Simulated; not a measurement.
# Eu2Se2, PBE +U: a self-consistent calculation at fixed positions

Program: an electronic-structure code (development build), plane waves with its own PAW datasets. The cell is a known structure type with other elements put in, at an estimated volume. It was generated, and needn't be a real material.

## Input

Lengths are in Å, energies in eV and positions fractional. Keys for the starting density, mixing and convergence are left out.

```yaml
crystal:
  lattice:
    - [6.24964136, 3.12482068, 3.12482068]
    - [3.12482068, 6.24964136, 3.12482068]
    - [3.12482068, 3.12482068, 6.24964136]
  atoms:
    - { symbol: Eu, position: [0.0, 0.0, 0.0], spin: 7.0 }
    - { symbol: Eu, position: [0.5, 0.5, 0.5], spin: -7.0 }
    - { symbol: Se, position: [0.25, 0.25, 0.25] }
    - { symbol: Se, position: [0.75, 0.75, 0.75] }
kpoints:
  mp_grid: { grid: [5, 5, 5], shift: [0.5, 0.5, 0.5] }
magnetization:
  spin_polarized: true
scf:
  occupations: { method: fermi_dirac, width: 0.0227 }
hamiltonian:
  pseudopotentials: { kind: paw }
  xc: pbe
  hubbard:
    sites: [{ species: Eu, l: f, u_eff: 7.28 }]
    projectors: all-electron-ortho-atomic
basis:
  ecutwfc: 420
```

## Result

- Free energy: -28478.7280 eV per cell, -7119.6820 eV per atom (its zero depends on the PAW datasets)
- Energy extrapolated to zero smearing: -28478.7280 eV per cell
- Valence electrons: 66
- k-points at the start of the run: 19
- Spin: collinear
- Total spin moment of the cell: about 0.0 μB

Electrons near each atom are the smooth valence density's integral over a sphere (radii in Å: Eu 1.40, Se 1.40). The spheres may overlap, only waves up to 11 Å⁻¹ are summed, and the values aren't ionic charges. The spin moments are the program's own, from other spheres that don't overlap.

| Atom | Electrons | Spin moment, μB |
|---|---|---|
| Eu 1 | 14.85 | 6.92 |
| Eu 2 | 14.85 | -6.92 |
| Se 3 | 15.09 | 0.00 |
| Se 4 | 15.09 | 0.00 |

Long-wave Fourier components of the smooth valence density, as its integral over the cell times exp(-iG·r), in electrons:

| h k l | d, Å | Re | Im |
|---|---|---|---|
| 0 1 1 | 3.608 | -1.87 | 0.00 |
| 1 0 1 | 3.608 | -1.87 | 0.00 |
| 1 1 0 | 3.608 | -1.87 | 0.00 |
| 2 2 2 | 3.608 | -1.87 | 0.00 |
| 1 1 2 | 3.125 | 42.8 | 0.00 |
| 1 2 1 | 3.125 | 42.8 | 0.00 |
| 2 1 1 | 3.125 | 42.8 | 0.00 |
| 0 1 -1 | 2.210 | 31.2 | 0.00 |
| 1 0 -1 | 2.210 | 31.2 | 0.00 |
| 1 -1 0 | 2.210 | 31.2 | 0.00 |
| 2 3 3 | 2.210 | 31.2 | 0.00 |
| 3 2 3 | 2.210 | 31.2 | 0.00 |
| 3 3 2 | 2.210 | 31.2 | 0.00 |
| 0 0 2 | 1.884 | -3.44 | 0.00 |

This state isn't known to be the ground state.
